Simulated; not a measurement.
# Sc2Te2, PBE: a self-consistent calculation at fixed positions

Program: an electronic-structure code (development build), plane waves with its own PAW datasets. The cell is strained, with displaced atoms. It was generated, and needn't be a real material.

## Input

Lengths are in Å, energies in eV and positions fractional. Keys for the starting density, mixing and convergence are left out.

```yaml
crystal:
  lattice:
    - [4.161128, -0.00412, -0.004787]
    - [-2.084132, 3.63624, 0.047925]
    - [-0.007821, 0.085904, 6.994268]
  atoms:
    - { symbol: Sc, position: [0.991822, 0.004886, 0.971287] }
    - { symbol: Sc, position: [0.977971, 0.973814, 0.502793] }
    - { symbol: Te, position: [0.357459, 0.693349, 0.275597] }
    - { symbol: Te, position: [0.615828, 0.31996, 0.775085] }
kpoints:
  mp_grid: { grid: [5, 5, 3], shift: [0.0, 0.0, 0.0] }
magnetization:
  spin_polarized: false
scf:
  occupations: { method: fermi_dirac }
  lower_state_search: "off"
hamiltonian:
  pseudopotentials: { kind: paw }
  xc: pbe
basis:
  ecutwfc: 420
```

## Result

- Free energy: -18235.6804 eV per cell, -4558.9201 eV per atom (its zero depends on the PAW datasets)
- Energy extrapolated to zero smearing: -18235.6193 eV per cell
- Valence electrons: 54
- k-points at the start of the run: 38
- Spin: not polarised

Electrons near each atom are the smooth valence density's integral over a sphere (radii in Å: Sc 1.40, Te 1.40). The spheres may overlap, only waves up to 11 Å⁻¹ are summed, and the values aren't ionic charges.

| Atom | Electrons |
|---|---|
| Sc 1 | 9.60 |
| Sc 2 | 9.53 |
| Te 3 | 14.24 |
| Te 4 | 14.33 |

Long-wave Fourier components of the smooth valence density, as its integral over the cell times exp(-iG·r), in electrons:

| h k l | d, Å | Re | Im |
|---|---|---|---|
| 0 0 1 | 6.993 | -0.20 | 1.91 |
| 0 1 0 | 3.633 | 6.10 | 1.33 |
| 1 -1 0 | 3.614 | 5.89 | -0.71 |
| 1 0 0 | 3.608 | -0.45 | 0.13 |
| 0 0 2 | 3.496 | -6.62 | 9.05 |
| 0 1 1 | 3.257 | 18.2 | -3.67 |
| 1 -1 -1 | 3.229 | -17.6 | -5.79 |
| 1 0 1 | 3.220 | -14.5 | 1.84 |
| 1 0 -1 | 3.193 | 14.0 | 1.51 |
| 1 -1 1 | 3.192 | 17.9 | 1.47 |
| 0 1 -1 | 3.192 | -18.2 | -4.79 |
| 0 1 2 | 2.551 | 16.3 | 0.34 |
| 1 -1 -2 | 2.531 | 16.3 | 1.31 |
| 1 0 2 | 2.524 | 20.8 | 0.15 |

This state isn't known to be the ground state.
